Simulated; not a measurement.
# Na2F6Fe2, PBE: a self-consistent calculation at fixed positions

Program: an electronic-structure code (development build), plane waves with its own PAW datasets. The cell is a crystal's, with a point defect. It was generated, and needn't be a real material.

## Input

Lengths are in Å, energies in eV and positions fractional. Keys for the starting density, mixing and convergence are left out.

```yaml
crystal:
  lattice:
    - [3.194872, 0.010833, -0.019744]
    - [1.579813, -5.180344, -0.03234]
    - [0.046934, -0.032831, -7.575207]
  atoms:
    - { symbol: Na, position: [0.75083, 0.504043, 0.742121] }
    - { symbol: Na, position: [0.287379, 0.476308, 0.256998] }
    - { symbol: F, position: [0.048145, 0.009563, 0.993078] }
    - { symbol: Fe, position: [0.984721, 0.991455, 0.49696] }
    - { symbol: Fe, position: [0.076152, 0.847314, 0.759616] }
    - { symbol: F, position: [0.932695, 0.172511, 0.234733] }
    - { symbol: F, position: [0.628102, 0.733646, 0.051107] }
    - { symbol: F, position: [0.364058, 0.260974, 0.526949] }
    - { symbol: F, position: [0.384678, 0.244891, 0.964628] }
    - { symbol: F, position: [0.630832, 0.715087, 0.452313] }
kpoints:
  mp_grid: { grid: [6, 4, 3], shift: [0.5, 0.5, 0.0] }
magnetization:
  spin_polarized: false
scf:
  occupations: { method: fermi_dirac }
  lower_state_search: "off"
hamiltonian:
  pseudopotentials: { kind: paw }
  xc: pbe
basis:
  ecutwfc: 420
```

## Result

- Free energy: -16775.7684 eV per cell, -1677.5768 eV per atom (its zero depends on the PAW datasets)
- Energy extrapolated to zero smearing: -16775.5397 eV per cell
- Valence electrons: 92
- k-points at the start of the run: 36
- Spin: not polarised

Electrons near each atom are the smooth valence density's integral over a sphere (radii in Å: Na 1.40, F 0.96, Fe 1.40). The spheres may overlap, only waves up to 11 Å⁻¹ are summed, and the values aren't ionic charges.

| Atom | Electrons |
|---|---|
| Na 1 | 8.45 |
| Na 2 | 8.36 |
| F 3 | 6.48 |
| Fe 4 | 15.48 |
| Fe 5 | 15.51 |
| F 6 | 6.63 |
| F 7 | 6.55 |
| F 8 | 6.65 |
| F 9 | 6.53 |
| F 10 | 6.64 |

Long-wave Fourier components of the smooth valence density, as its integral over the cell times exp(-iG·r), in electrons:

| h k l | d, Å | Re | Im |
|---|---|---|---|
| 0 0 1 | 7.575 | -7.36 | 6.57 |
| 0 1 0 | 5.186 | 13.5 | 4.89 |
| 0 1 1 | 4.296 | -15.9 | 4.48 |
| 0 1 -1 | 4.262 | 7.13 | -6.11 |
| 0 0 2 | 3.787 | 6.35 | 1.38 |
| 0 1 2 | 3.071 | 18.2 | -3.73 |
| 1 0 0 | 3.059 | 14.9 | -3.10 |
| 1 1 0 | 3.047 | 16.8 | 0.90 |
| 0 1 -2 | 3.046 | 20.0 | -5.63 |
| 1 0 1 | 2.846 | -7.14 | 5.09 |
| 1 1 1 | 2.841 | -4.67 | 2.37 |
| 1 0 -1 | 2.827 | -3.73 | -9.54 |
| 1 1 -1 | 2.813 | -6.04 | -8.41 |
| 0 2 0 | 2.593 | 1.72 | 5.04 |

This state isn't known to be the ground state.
